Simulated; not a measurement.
# Pt2Tl4Ca2Al4, r2SCAN: a self-consistent calculation at fixed positions

Program: an electronic-structure code (development build), plane waves with its own PAW datasets. The cell is a stack of two films. It was generated, and needn't be a real material.

## Input

Lengths are in Å, energies in eV and positions fractional. Keys for the starting density, mixing and convergence are left out.

```yaml
crystal:
  lattice:
    - [5.794151, -0.094159, 0.159256]
    - [-2.815494, -4.63224, 0.008469]
    - [0.295089, -0.188403, 10.637777]
  atoms:
    - { symbol: Pt, position: [0.068042, 0.686058, 0.319843] }
    - { symbol: Pt, position: [0.67187, 0.748029, 0.295926] }
    - { symbol: Tl, position: [0.255641, 0.459141, 0.061661] }
    - { symbol: Tl, position: [0.087209, 0.159978, 0.377793] }
    - { symbol: Tl, position: [0.971014, 0.873831, 0.070695] }
    - { symbol: Tl, position: [0.616072, 0.218153, 0.230053] }
    - { symbol: Ca, position: [0.549856, 0.369911, 0.71437] }
    - { symbol: Ca, position: [0.269917, 0.789938, 0.602388] }
    - { symbol: Al, position: [0.098636, 0.408828, 0.862377] }
    - { symbol: Al, position: [0.901674, 0.044123, 0.641878] }
    - { symbol: Al, position: [0.554058, 0.840641, 0.854129] }
    - { symbol: Al, position: [0.085746, 0.914998, 0.873306] }
kpoints:
  mp_grid: { grid: [4, 4, 2], shift: [0.5, 0.0, 0.0] }
magnetization:
  spin_polarized: false
scf:
  occupations: { method: fermi_dirac }
  lower_state_search: "off"
hamiltonian:
  pseudopotentials: { kind: paw }
  xc: r2scan
basis:
  ecutwfc: 500
```

## Result

- Free energy: -76708.8332 eV per cell, -6392.4028 eV per atom (its zero depends on the PAW datasets)
- Energy extrapolated to zero smearing: -76708.7396 eV per cell
- Valence electrons: 120
- k-points at the start of the run: 16
- Spin: not polarised

Electrons near each atom are the smooth valence density's integral over a sphere (radii in Å: Pt 1.40, Tl 1.40, Ca 1.40, Al 1.40). The spheres may overlap, only waves up to 11 Å⁻¹ are summed, and the values aren't ionic charges.

| Atom | Electrons |
|---|---|
| Pt 1 | 17.04 |
| Pt 2 | 17.08 |
| Tl 3 | 11.50 |
| Tl 4 | 11.47 |
| Tl 5 | 11.61 |
| Tl 6 | 11.32 |
| Ca 7 | 8.51 |
| Ca 8 | 8.44 |
| Al 9 | 2.37 |
| Al 10 | 1.96 |
| Al 11 | 2.07 |
| Al 12 | 2.56 |

Long-wave Fourier components of the smooth valence density, as its integral over the cell times exp(-iG·r), in electrons:

| h k l | d, Å | Re | Im |
|---|---|---|---|
| 0 0 1 | 10.621 | -3.17 | -39.9 |
| 0 0 2 | 5.310 | -24.5 | 5.26 |
| 1 0 0 | 4.992 | 11.6 | -5.44 |
| 1 -1 0 | 4.850 | 10.7 | -5.74 |
| 0 1 0 | 4.675 | -2.18 | 17.3 |
| 1 0 1 | 4.636 | 9.23 | -13.7 |
| 1 -1 1 | 4.458 | 8.58 | -1.84 |
| 1 0 -1 | 4.408 | -8.95 | 13.4 |
| 1 -1 -1 | 4.367 | 6.87 | 10.2 |
| 0 1 1 | 4.336 | 8.83 | -6.31 |
| 0 1 -1 | 4.225 | -16.8 | -2.94 |
| 1 0 2 | 3.763 | 9.58 | -8.85 |
| 1 -1 2 | 3.631 | 1.94 | 17.9 |
| 0 1 2 | 3.572 | -0.94 | -1.34 |

This state isn't known to be the ground state.
